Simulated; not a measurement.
# RhMn3N, a composed functional: a self-consistent calculation at fixed positions

Program: an electronic-structure code (development build), plane waves with its own PAW datasets. The cell matches entry 1009048 of the Crystallography Open Database, at 1.004 times its volume per atom.

## Input

Lengths are in Å, energies in eV and positions fractional. Keys for the starting density, mixing and convergence are left out.

```yaml
crystal:
  lattice:
    - [3.94368282, 0.0, 0.0]
    - [0.0, 3.94368282, 0.0]
    - [0.0, 0.0, 3.94368282]
  atoms:
    - { symbol: Rh, position: [0.0, 0.0, 0.0], spin: 1.0 }
    - { symbol: Mn, position: [0.0, 0.5, 0.5], spin: -4.5 }
    - { symbol: Mn, position: [0.5, 0.0, 0.5], spin: 4.5 }
    - { symbol: Mn, position: [0.5, 0.5, 0.0], spin: -4.5 }
    - { symbol: "N", position: [0.5, 0.5, 0.5], spin: 0.0 }
kpoints:
  mp_grid: { grid: [3, 3, 3], shift: [0, 0, 0] }
magnetization:
  spin_polarized: true
scf:
  occupations: { method: fermi_dirac }
hamiltonian:
  pseudopotentials: { kind: paw }
  xc: { exchange: pbesol, correlation: pbesol, exx: { coeff: 0.192 } }
basis:
  ecutwfc: 420
```

## Result

The hybrid ran on the mesh above. Its free energy and density were then corrected to a 5×5×5 mesh, by adding the change that a PBEsol run showed between the two meshes.

- Free energy: -18359.2859 eV per cell, -3671.8572 eV per atom (its zero depends on the PAW datasets)
- Valence electrons: 67
- k-points at the start of the run: 6
- Spin: collinear
- Total spin moment of the cell: about -4.3 μB

Electrons near each atom are the smooth valence density's integral over a sphere (radii in Å: Rh 1.40, Mn 1.40, N 1.02). The spheres may overlap, only waves up to 11 Å⁻¹ are summed, and the values aren't ionic charges. The spin moments are the program's own, from other spheres that don't overlap.

| Atom | Electrons | Spin moment, μB |
|---|---|---|
| Rh 1 | 16.33 | -0.26 |
| Mn 2 | 14.76 | -3.38 |
| Mn 3 | 14.77 | 3.23 |
| Mn 4 | 14.76 | -3.38 |
| N 5 | 5.19 | 0.03 |

Long-wave Fourier components of the smooth valence density, as its integral over the cell times exp(-iG·r), in electrons:

| h k l | d, Å | Re | Im |
|---|---|---|---|
| 0 0 1 | 3.944 | -2.86 | 0.00 |
| 0 1 0 | 3.944 | -2.91 | 0.00 |
| 1 0 0 | 3.944 | -2.86 | 0.00 |
| 0 1 1 | 2.789 | 3.33 | 0.00 |
| 0 1 -1 | 2.789 | 3.33 | 0.00 |
| 1 0 1 | 2.789 | 3.40 | 0.00 |
| 1 0 -1 | 2.789 | 3.40 | 0.00 |
| 1 1 0 | 2.789 | 3.33 | 0.00 |
| 1 -1 0 | 2.789 | 3.33 | 0.00 |
| 1 1 1 | 2.277 | 30.8 | 0.00 |
| 1 1 -1 | 2.277 | 30.8 | 0.00 |
| 1 -1 1 | 2.277 | 30.8 | 0.00 |
| 1 -1 -1 | 2.277 | 30.8 | 0.00 |
| 0 0 2 | 1.972 | 30.8 | 0.00 |

This state isn't known to be the ground state.
